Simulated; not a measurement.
# Sc2Fe2O6, PBE: a self-consistent calculation at fixed positions

Program: an electronic-structure code (development build), plane waves with its own PAW datasets. The cell is strained, with displaced atoms. It was generated, and needn't be a real material.

## Input

Lengths are in Å, energies in eV and positions fractional. Keys for the starting density, mixing and convergence are left out.

```yaml
crystal:
  lattice:
    - [2.760151, 4.635915, 0.196979]
    - [-2.511459, 4.492333, 0.117853]
    - [-0.012166, -2.880263, 4.64098]
  atoms:
    - { symbol: Sc, position: [0.21061, 0.213379, 0.62704] }
    - { symbol: Sc, position: [0.695221, 0.716442, 0.126966] }
    - { symbol: Fe, position: [0.99807, 0.001729, 0.999675] }
    - { symbol: Fe, position: [0.500953, 0.493363, 0.499685] }
    - { symbol: O, position: [0.121423, 0.40082, 0.315472] }
    - { symbol: O, position: [0.787724, 0.121225, 0.309399] }
    - { symbol: O, position: [0.391796, 0.800431, 0.316447] }
    - { symbol: O, position: [0.302418, 0.893677, 0.815439] }
    - { symbol: O, position: [0.89678, 0.619121, 0.808552] }
    - { symbol: O, position: [0.617539, 0.297881, 0.809988] }
kpoints:
  mp_grid: { grid: [4, 4, 4], shift: [0.0, 0.0, 0.0] }
magnetization:
  spin_polarized: false
scf:
  occupations: { method: tetrahedron }
  lower_state_search: "off"
hamiltonian:
  pseudopotentials: { kind: paw }
  xc: pbe
basis:
  ecutwfc: 420
```

## Result

- Free energy: -16643.3441 eV per cell, -1664.3344 eV per atom (its zero depends on the PAW datasets)
- Valence electrons: 90
- k-points at the start of the run: 36
- Spin: not polarised

Electrons near each atom are the smooth valence density's integral over a sphere (radii in Å: Sc 1.40, Fe 1.40, O 0.95). The spheres may overlap, only waves up to 11 Å⁻¹ are summed, and the values aren't ionic charges.

| Atom | Electrons |
|---|---|
| Sc 1 | 9.97 |
| Sc 2 | 9.92 |
| Fe 3 | 15.74 |
| Fe 4 | 15.91 |
| O 5 | 5.64 |
| O 6 | 5.65 |
| O 7 | 5.69 |
| O 8 | 5.68 |
| O 9 | 5.65 |
| O 10 | 5.64 |

Long-wave Fourier components of the smooth valence density, as the integral over the cell of the density times exp(-iG·r), in electrons:

| h k l | d, Å | Re | Im |
|---|---|---|---|
| 0 0 1 | 4.736 | -0.22 | 0.11 |
| 1 0 0 | 4.512 | -1.19 | -0.10 |
| 0 1 0 | 4.264 | 0.04 | -0.53 |
| 1 1 -1 | 4.252 | 0.39 | -0.64 |
| 1 1 0 | 3.955 | 14.5 | -10.1 |
| 1 0 -1 | 3.799 | 14.4 | 10.3 |
| 0 1 -1 | 3.758 | 15.1 | 11.6 |
| 1 0 1 | 2.910 | 24.5 | 10.3 |
| 0 1 1 | 2.791 | 24.9 | 9.43 |
| 1 1 -2 | 2.713 | 23.8 | -9.34 |
| 2 1 -1 | 2.691 | 21.3 | 0.77 |
| 1 -1 0 | 2.632 | 20.0 | 0.41 |
| 1 2 -1 | 2.571 | 20.1 | 0.48 |
| 1 1 1 | 2.487 | 0.39 | -0.97 |

This state isn't known to be the ground state. Spin polarisation was switched off, and a magnetic state may lie much lower.
